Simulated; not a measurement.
# Si2Dy2Al3, PBE +U: a self-consistent calculation at fixed positions

Program: an electronic-structure code (development build), plane waves with its own PAW datasets. The cell matches entry 1526744 of the Crystallography Open Database, at 1.048 times its volume per atom.

## Input

Lengths are in Å, energies in eV and positions fractional. Keys for the starting density, mixing and convergence are left out.

```yaml
crystal:
  lattice:
    - [5.15245501, 2.04594724, 0.0]
    - [5.15245501, -2.04594724, 0.0]
    - [1.28001733, 0.0, -6.56067419]
  atoms:
    - { symbol: Si, position: [0.0934, 0.0934, 0.3604] }
    - { symbol: Si, position: [0.9066, 0.9066, 0.6396] }
    - { symbol: Dy, position: [0.61948, 0.61948, 0.67799], spin: 5.0 }
    - { symbol: Dy, position: [0.38052, 0.38052, 0.32201], spin: -5.0 }
    - { symbol: Al, position: [0.0, 0.0, 0.0] }
    - { symbol: Al, position: [0.3055, 0.3055, 0.8662] }
    - { symbol: Al, position: [0.6945, 0.6945, 0.1338] }
kpoints:
  mp_grid: { grid: [5, 5, 3], shift: [0.5, 0.5, 0.5] }
magnetization:
  spin_polarized: true
scf:
  occupations: { method: fermi_dirac }
hamiltonian:
  pseudopotentials: { kind: paw }
  xc: pbe
  hubbard:
    projectors: all-electron-ortho-atomic
    sites: [{ species: Dy, l: f, u_eff: 4.16 }]
basis:
  ecutwfc: 420
```

## Result

- Free energy: -24097.4603 eV per cell, -3442.4943 eV per atom (its zero depends on the PAW datasets)
- Energy extrapolated to zero smearing: -24097.4224 eV per cell
- Valence electrons: 57
- k-points at the start of the run: 38 (the crystal's symmetry wasn't imposed)
- Spin: collinear
- Total spin moment of the cell: about 0.0 μB

Electrons near each atom are the smooth valence density's integral over a sphere (radii in Å: Si 1.40, Dy 1.40, Al 1.40). The spheres may overlap, only waves up to 11 Å⁻¹ are summed, and the values aren't ionic charges. The spin moments are the program's own, from other spheres that don't overlap.

| Atom | Electrons | Spin moment, μB |
|---|---|---|
| Si 1 | 3.47 | 0.00 |
| Si 2 | 3.47 | 0.00 |
| Dy 3 | 17.81 | 5.04 |
| Dy 4 | 17.81 | -5.04 |
| Al 5 | 2.02 | 0.00 |
| Al 6 | 2.05 | 0.00 |
| Al 7 | 2.05 | 0.00 |

Long-wave Fourier components of the smooth valence density, as its integral over the cell times exp(-iG·r), in electrons:

| h k l | d, Å | Re | Im |
|---|---|---|---|
| 0 0 1 | 6.561 | -14.4 | 0.00 |
| 1 1 0 | 5.057 | 3.35 | 0.00 |
| 1 1 1 | 4.437 | 21.4 | 0.00 |
| 1 0 0 | 3.793 | -17.8 | 0.00 |
| 0 1 0 | 3.793 | -17.8 | 0.00 |
| 1 1 -1 | 3.679 | -23.9 | 0.00 |
| 1 0 1 | 3.391 | -9.32 | 0.00 |
| 0 1 1 | 3.391 | -9.32 | 0.00 |
| 0 0 2 | 3.280 | -16.3 | 0.00 |
| 1 0 -1 | 3.186 | 23.4 | 0.00 |
| 0 1 -1 | 3.186 | 23.4 | 0.00 |
| 1 1 2 | 3.030 | -18.9 | 0.00 |
| 2 1 0 | 2.602 | 14.2 | 0.00 |
| 1 2 0 | 2.602 | 14.2 | 0.00 |

This state isn't known to be the ground state. An open f shell has many self-consistent states, and a run often ends in a higher one.
